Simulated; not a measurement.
# Li4Be2Si2O8, a composed functional: a self-consistent calculation at fixed positions

Program: an electronic-structure code (development build), plane waves with its own PAW datasets. The cell matches entry 9013066 of the Crystallography Open Database, at 0.983 times its volume per atom.

## Input

Lengths are in Å, energies in eV and positions fractional. Keys for the starting density, mixing and convergence are left out.

```yaml
crystal:
  lattice:
    - [4.653226, 0.0, 0.0]
    - [0.0, 4.921682, 0.0]
    - [-0.035108, 0.0, 6.094832]
  atoms:
    - { symbol: Li, position: [0.0, 0.162, 0.56] }
    - { symbol: Li, position: [0.5, 0.838, 0.06] }
    - { symbol: Li, position: [0.5, 0.325, 0.735] }
    - { symbol: Li, position: [0.0, 0.675, 0.235] }
    - { symbol: Be, position: [0.52, 0.33, 0.245] }
    - { symbol: Be, position: [0.02, 0.67, 0.745] }
    - { symbol: Si, position: [0.0, 0.17, 0.0] }
    - { symbol: Si, position: [0.5, 0.83, 0.5] }
    - { symbol: O, position: [0.355, 0.16, 0.05] }
    - { symbol: O, position: [0.855, 0.84, 0.55] }
    - { symbol: O, position: [0.42, 0.15, 0.455] }
    - { symbol: O, position: [0.92, 0.85, 0.955] }
    - { symbol: O, position: [0.42, 0.65, 0.235] }
    - { symbol: O, position: [0.92, 0.35, 0.735] }
    - { symbol: O, position: [0.845, 0.345, 0.205] }
    - { symbol: O, position: [0.345, 0.655, 0.705] }
kpoints:
  mp_grid: { grid: [4, 4, 3], shift: [0.5, 0.5, 0.0] }
magnetization:
  spin_polarized: false
scf:
  occupations: { method: cold, width: 0.2143 }
  lower_state_search: "off"
hamiltonian:
  pseudopotentials: { kind: paw }
  xc: { exchange: pbe, correlation: pbe }
basis:
  ecutwfc: 420
```

## Result

- Free energy: -6832.9053 eV per cell, -427.0566 eV per atom (its zero depends on the PAW datasets)
- Energy extrapolated to zero smearing: -6832.9053 eV per cell
- Valence electrons: 72
- k-points at the start of the run: 12
- Spin: not polarised

Electrons near each atom are the smooth valence density's integral over a sphere (radii in Å: Li 1.40, Be 1.31, Si 1.40, O 0.95). The spheres may overlap, only waves up to 11 Å⁻¹ are summed, and the values aren't ionic charges.

| Atom | Electrons |
|---|---|
| Li 1 | 5.77 |
| Li 2 | 5.77 |
| Li 3 | 3.92 |
| Li 4 | 3.92 |
| Be 5 | 4.88 |
| Be 6 | 4.88 |
| Si 7 | 6.05 |
| Si 8 | 6.05 |
| O 9 | 5.90 |
| O 10 | 5.90 |
| O 11 | 5.90 |
| O 12 | 5.90 |
| O 13 | 5.87 |
| O 14 | 5.87 |
| O 15 | 5.90 |
| O 16 | 5.90 |

Long-wave Fourier components of the smooth valence density, as its integral over the cell times exp(-iG·r), in electrons:

| h k l | d, Å | Re | Im |
|---|---|---|---|
| 0 1 0 | 4.922 | 1.08 | 0.00 |
| 0 1 1 | 3.829 | -1.21 | -0.88 |
| 0 1 -1 | 3.829 | 1.21 | -0.88 |
| 1 0 -1 | 3.709 | 3.26 | -7.84 |
| 1 0 1 | 3.688 | 2.18 | 5.67 |
| 1 1 0 | 3.381 | 0.31 | -0.39 |
| 1 -1 0 | 3.381 | -0.31 | 0.39 |
| 0 0 2 | 3.047 | -1.72 | -10.7 |
| 1 1 -1 | 2.962 | 3.66 | -4.53 |
| 1 -1 -1 | 2.962 | 3.66 | -4.53 |
| 1 1 1 | 2.951 | -3.33 | 0.07 |
| 1 -1 1 | 2.951 | -3.33 | 0.07 |
| 0 1 2 | 2.591 | 20.2 | 2.51 |
| 0 1 -2 | 2.591 | 20.2 | -2.51 |

This state isn't known to be the ground state.
